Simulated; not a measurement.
# BaRu2Re2, PBE: a self-consistent calculation at fixed positions

Program: an electronic-structure code (development build), plane waves with its own PAW datasets. The cell is a known structure type with other elements put in, then strained and with its atoms displaced. It was generated, and needn't be a real material.

## Input

Lengths are in Å, energies in eV and positions fractional. Keys for the starting density, mixing and convergence are left out.

```yaml
crystal:
  lattice:
    - [0.11819, 4.193944, -0.169417]
    - [4.25828, 0.11819, 0.033367]
    - [2.144227, 2.379514, -5.951358]
  atoms:
    - { symbol: Ba, position: [0.99181, 0.0101, 0.99858] }
    - { symbol: Ru, position: [0.760946, 0.240189, 0.505346] }
    - { symbol: Ru, position: [0.259226, 0.72723, 0.499014] }
    - { symbol: Re, position: [0.33739, 0.347479, 0.318783] }
    - { symbol: Re, position: [0.668451, 0.659559, 0.667432] }
kpoints:
  mp_grid: { grid: [5, 5, 3], shift: [0.0, 0.5, 0.0] }
magnetization:
  spin_polarized: false
scf:
  occupations: { method: fermi_dirac }
  lower_state_search: "off"
hamiltonian:
  pseudopotentials: { kind: paw }
  xc: pbe
basis:
  ecutwfc: 420
```

## Result

- Free energy: -39438.4045 eV per cell, -7887.6809 eV per atom (its zero depends on the PAW datasets)
- Energy extrapolated to zero smearing: -39438.3193 eV per cell
- Valence electrons: 72
- k-points at the start of the run: 38
- Spin: not polarised

Electrons near each atom are the smooth valence density's integral over a sphere (radii in Å: Ba 1.40, Ru 1.40, Re 1.40). The spheres may overlap, only waves up to 11 Å⁻¹ are summed, and the values aren't ionic charges.

| Atom | Electrons |
|---|---|
| Ba 1 | 7.42 |
| Ru 2 | 15.94 |
| Ru 3 | 15.94 |
| Re 4 | 14.17 |
| Re 5 | 14.26 |

Long-wave Fourier components of the smooth valence density, as its integral over the cell times exp(-iG·r), in electrons:

| h k l | d, Å | Re | Im |
|---|---|---|---|
| 0 0 1 | 5.869 | -32.0 | -0.05 |
| 1 0 1 | 4.039 | -6.67 | 0.07 |
| 0 1 0 | 4.022 | -7.48 | -0.15 |
| 0 1 1 | 3.975 | -3.51 | -0.37 |
| 1 0 0 | 3.843 | -5.25 | 0.43 |
| 1 1 1 | 3.069 | 0.85 | -0.47 |
| 1 0 2 | 2.976 | 20.4 | 1.24 |
| 0 0 2 | 2.934 | 13.0 | -1.21 |
| 0 1 -1 | 2.906 | 19.3 | -1.19 |
| 1 -1 0 | 2.900 | 0.64 | 3.56 |
| 0 1 2 | 2.853 | 17.1 | 0.74 |
| 1 1 2 | 2.771 | 13.4 | -0.10 |
| 1 0 -1 | 2.750 | 17.9 | -0.80 |
| 1 -1 1 | 2.672 | 13.7 | -2.99 |

This state isn't known to be the ground state.
